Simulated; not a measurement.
# HoBaFe2O5, r2SCAN: a self-consistent calculation at fixed positions

Program: an electronic-structure code (development build), plane waves with its own PAW datasets. The cell is strained, with displaced atoms. It was generated, and needn't be a real material.

## Input

Lengths are in Å, energies in eV and positions fractional. Keys for the starting density, mixing and convergence are left out.

```yaml
crystal:
  lattice:
    - [3.947975, -0.001323, 0.00606]
    - [-0.001322, 3.953597, -0.000231]
    - [0.011673, -0.000446, 7.557998]
  atoms:
    - { symbol: Ho, position: [0.978338, 0.003607, 0.491443] }
    - { symbol: Ba, position: [0.025516, 0.010026, 0.007631] }
    - { symbol: Fe, position: [0.506963, 0.462735, 0.274665] }
    - { symbol: Fe, position: [0.494518, 0.475368, 0.724517] }
    - { symbol: O, position: [0.481584, 0.48651, 0.99234] }
    - { symbol: O, position: [0.518461, 0.988331, 0.315759] }
    - { symbol: O, position: [0.495184, 0.016653, 0.674178] }
    - { symbol: O, position: [0.996704, 0.529959, 0.300242] }
    - { symbol: O, position: [0.006091, 0.513789, 0.685399] }
kpoints:
  mp_grid: { grid: [5, 5, 3], shift: [0.0, 0.0, 0.5] }
magnetization:
  spin_polarized: false
scf:
  occupations: { method: fermi_dirac }
  lower_state_search: standard
hamiltonian:
  pseudopotentials: { kind: paw }
  xc: r2scan
basis:
  ecutwfc: 500
```

## Result

- Free energy: -29112.1256 eV per cell, -3234.6806 eV per atom (its zero depends on the PAW datasets)
- Energy extrapolated to zero smearing: -29111.8274 eV per cell
- Valence electrons: 93
- k-points at the start of the run: 38
- Spin: not polarised

Electrons near each atom are the smooth valence density's integral over a sphere (radii in Å: Ho 1.40, Ba 1.40, Fe 1.40, O 0.95). The spheres may overlap, only waves up to 11 Å⁻¹ are summed, and the values aren't ionic charges.

| Atom | Electrons |
|---|---|
| Ho 1 | 18.91 |
| Ba 2 | 7.38 |
| Fe 3 | 15.97 |
| Fe 4 | 16.06 |
| O 5 | 5.63 |
| O 6 | 5.71 |
| O 7 | 5.69 |
| O 8 | 5.69 |
| O 9 | 5.67 |

Long-wave Fourier components of the smooth valence density, as its integral over the cell times exp(-iG·r), in electrons:

| h k l | d, Å | Re | Im |
|---|---|---|---|
| 0 0 1 | 7.558 | -18.9 | -1.50 |
| 0 1 0 | 3.954 | -9.38 | -4.86 |
| 1 0 0 | 3.948 | -10.0 | 1.20 |
| 0 0 2 | 3.779 | -12.7 | 0.47 |
| 1 0 1 | 3.504 | -8.72 | -4.69 |
| 0 1 -1 | 3.503 | -12.7 | 1.48 |
| 0 1 1 | 3.503 | -12.1 | -1.45 |
| 1 0 -1 | 3.495 | -12.7 | -2.16 |
| 1 -1 0 | 2.795 | 24.2 | -3.33 |
| 1 1 0 | 2.793 | 24.1 | 7.58 |
| 1 0 2 | 2.734 | 29.4 | 1.00 |
| 0 1 -2 | 2.732 | 32.6 | 1.21 |
| 0 1 2 | 2.732 | 31.6 | 3.40 |
| 1 0 -2 | 2.726 | 31.4 | -0.09 |

This state isn't known to be the ground state.
